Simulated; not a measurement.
# Mn4C4O12, PBE +U: a self-consistent calculation at fixed positions

Program: an electronic-structure code (development build), plane waves with its own PAW datasets. The cell matches entry 1548822 of the Crystallography Open Database, at 1.030 times its volume per atom.

## Input

Lengths are in Å, energies in eV and positions fractional. Keys for the starting density, mixing and convergence are left out.

```yaml
crystal:
  lattice:
    - [4.82087437, 2.78334035, 10.53259542]
    - [-2.41043718, 1.39167018, 5.26629771]
    - [0.0, -2.78333025, 5.26629771]
  atoms:
    - { symbol: Mn, position: [0.0, 0.0, 0.0] }
    - { symbol: Mn, position: [0.5, 0.0, 0.0] }
    - { symbol: Mn, position: [0.25, 0.5, 0.5] }
    - { symbol: Mn, position: [0.75, 0.5, 0.5] }
    - { symbol: C, position: [0.125, 0.25, 0.25] }
    - { symbol: C, position: [0.625, 0.25, 0.25] }
    - { symbol: C, position: [0.375, 0.75, 0.75] }
    - { symbol: C, position: [0.875, 0.75, 0.75] }
    - { symbol: O, position: [0.25975, 0.9805, 0.25] }
    - { symbol: O, position: [0.75975, 0.9805, 0.25] }
    - { symbol: O, position: [0.125, 0.5195, 0.9805] }
    - { symbol: O, position: [0.625, 0.5195, 0.9805] }
    - { symbol: O, position: [0.49025, 0.25, 0.5195] }
    - { symbol: O, position: [0.99025, 0.25, 0.5195] }
    - { symbol: O, position: [0.24025, 0.0195, 0.75] }
    - { symbol: O, position: [0.74025, 0.0195, 0.75] }
    - { symbol: O, position: [0.375, 0.4805, 0.0195] }
    - { symbol: O, position: [0.875, 0.4805, 0.0195] }
    - { symbol: O, position: [0.00975, 0.75, 0.4805] }
    - { symbol: O, position: [0.50975, 0.75, 0.4805] }
kpoints:
  mp_grid: { grid: [3, 5, 5], shift: [0.5, 0.0, 0.0] }
magnetization:
  spin_polarized: true
scf:
  occupations: { method: fermi_dirac }
hamiltonian:
  pseudopotentials: { kind: paw }
  xc: pbe
  hubbard:
    projectors: all-electron-ortho-atomic
    sites: [{ species: Mn, l: d, u_eff: 5.3 }]
total_charge: 1
basis:
  ecutwfc: 420
```

## Result

- Free energy: -23411.3117 eV per cell, -1170.5656 eV per atom (its zero depends on the PAW datasets)
- Energy extrapolated to zero smearing: -23411.2508 eV per cell
- Valence electrons: 147
- k-points at the start of the run: 24
- Spin: collinear
- Total spin moment of the cell: about 19.0 μB

Electrons near each atom are the smooth valence density's integral over a sphere (radii in Å: Mn 1.40, C 1.06, O 0.95). The spheres may overlap, only waves up to 11 Å⁻¹ are summed, and the values aren't ionic charges. The spin moments are the program's own, from other spheres that don't overlap.

| Atom | Electrons | Spin moment, μB |
|---|---|---|
| Mn 1 | 13.86 | 4.29 |
| Mn 2 | 13.86 | 4.29 |
| Mn 3 | 13.86 | 4.29 |
| Mn 4 | 13.86 | 4.29 |
| C 5 | 5.78 | 0.01 |
| C 6 | 5.78 | 0.01 |
| C 7 | 5.78 | 0.01 |
| C 8 | 5.78 | 0.01 |
| O 9 | 5.93 | -0.02 |
| O 10 | 5.93 | -0.02 |
| O 11 | 5.93 | -0.02 |
| O 12 | 5.93 | -0.02 |
| O 13 | 5.93 | -0.02 |
| O 14 | 5.93 | -0.02 |
| O 15 | 5.93 | -0.02 |
| O 16 | 5.93 | -0.02 |
| O 17 | 5.93 | -0.02 |
| O 18 | 5.93 | -0.02 |
| O 19 | 5.93 | -0.02 |
| O 20 | 5.93 | -0.02 |

Long-wave Fourier components of the smooth valence density, as its integral over the cell times exp(-iG·r), in electrons:

| h k l | d, Å | Re | Im |
|---|---|---|---|
| 2 0 1 | 3.691 | 20.8 | 0.00 |
| 2 1 0 | 3.691 | 20.8 | 0.00 |
| 0 1 1 | 3.691 | 20.8 | 0.00 |
| 4 1 1 | 2.869 | 60.5 | 0.00 |
| 2 1 2 | 2.869 | 60.5 | 0.00 |
| 2 2 1 | 2.869 | 60.5 | 0.00 |
| 4 2 2 | 2.633 | -17.8 | 0.00 |
| 0 1 -1 | 2.410 | 23.3 | 0.00 |
| 2 0 -1 | 2.410 | 23.3 | 0.00 |
| 2 -1 0 | 2.410 | 23.3 | 0.00 |
| 4 0 1 | 2.192 | -30.3 | 0.00 |
| 4 1 0 | 2.192 | 30.3 | 0.00 |
| 2 0 2 | 2.192 | 30.3 | 0.00 |
| 2 2 0 | 2.192 | -30.3 | 0.00 |

This state isn't known to be the ground state.
